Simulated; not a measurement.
# Lu4Pb8, a composed functional: a self-consistent calculation at fixed positions

Program: an electronic-structure code (development build), plane waves with its own PAW datasets. The cell is strained, with displaced atoms. It was generated, and needn't be a real material.

## Input

Lengths are in Å, energies in eV and positions fractional. Keys for the starting density, mixing and convergence are left out.

```yaml
crystal:
  lattice:
    - [0.07958, 7.327005, -0.055178]
    - [7.317093, 0.07958, 0.039937]
    - [1.813823, 1.90048, -6.777271]
  atoms:
    - { symbol: Lu, position: [0.967231, 0.996932, 0.02855] }
    - { symbol: Lu, position: [0.022512, 0.519393, 0.965547] }
    - { symbol: Lu, position: [0.506706, 0.938277, 0.009369] }
    - { symbol: Lu, position: [0.492301, 0.521163, 0.9746] }
    - { symbol: Pb, position: [0.120476, 0.214097, 0.365888] }
    - { symbol: Pb, position: [0.159737, 0.665662, 0.354903] }
    - { symbol: Pb, position: [0.677044, 0.155631, 0.350186] }
    - { symbol: Pb, position: [0.738335, 0.646471, 0.27223] }
    - { symbol: Pb, position: [0.310117, 0.382011, 0.638288] }
    - { symbol: Pb, position: [0.352516, 0.848691, 0.662058] }
    - { symbol: Pb, position: [0.84063, 0.415114, 0.701013] }
    - { symbol: Pb, position: [0.781825, 0.842565, 0.69241] }
kpoints:
  mp_grid: { grid: [3, 3, 3], shift: [0.5, 0.0, 0.0] }
magnetization:
  spin_polarized: false
scf:
  occupations: { method: fermi_dirac }
  lower_state_search: "off"
hamiltonian:
  pseudopotentials: { kind: paw }
  xc:
    exchange: { pbe: { weight: 1.0, kappa: 0.56, mu: 0.1276 } }
    correlation: pbe
basis:
  ecutwfc: 420
```

## Result

- Free energy: -152329.2015 eV per cell, -12694.1001 eV per atom (its zero depends on the PAW datasets)
- Energy extrapolated to zero smearing: -152329.0485 eV per cell
- Valence electrons: 212
- k-points at the start of the run: 14
- Spin: not polarised

Electrons near each atom are the smooth valence density's integral over a sphere (radii in Å: Lu 1.40, Pb 1.40). The spheres may overlap, only waves up to 11 Å⁻¹ are summed, and the values aren't ionic charges.

| Atom | Electrons |
|---|---|
| Lu 1 | 22.75 |
| Lu 2 | 22.89 |
| Lu 3 | 22.82 |
| Lu 4 | 22.83 |
| Pb 5 | 11.97 |
| Pb 6 | 12.05 |
| Pb 7 | 12.00 |
| Pb 8 | 12.11 |
| Pb 9 | 12.04 |
| Pb 10 | 12.04 |
| Pb 11 | 12.14 |
| Pb 12 | 12.13 |

Long-wave Fourier components of the smooth valence density, as its integral over the cell times exp(-iG·r), in electrons:

| h k l | d, Å | Re | Im |
|---|---|---|---|
| 0 1 0 | 7.082 | -11.2 | 19.0 |
| 1 0 0 | 7.045 | 5.68 | 6.98 |
| 0 0 1 | 6.773 | 43.3 | 5.15 |
| 1 0 1 | 5.731 | 0.33 | 1.01 |
| 0 1 1 | 5.654 | -4.25 | 5.23 |
| 1 -1 0 | 5.121 | -3.00 | 22.6 |
| 1 1 1 | 4.887 | 8.27 | -10.9 |
| 1 1 0 | 4.877 | -10.5 | 0.34 |
| 0 1 -1 | 4.377 | 5.08 | 29.2 |
| 1 0 -1 | 4.325 | -6.92 | 16.1 |
| 1 -1 1 | 4.120 | 2.40 | 6.05 |
| 1 -1 -1 | 4.050 | 7.61 | 13.4 |
| 2 0 1 | 3.549 | 46.7 | 5.63 |
| 0 2 0 | 3.541 | 48.9 | 9.13 |

This state isn't known to be the ground state.
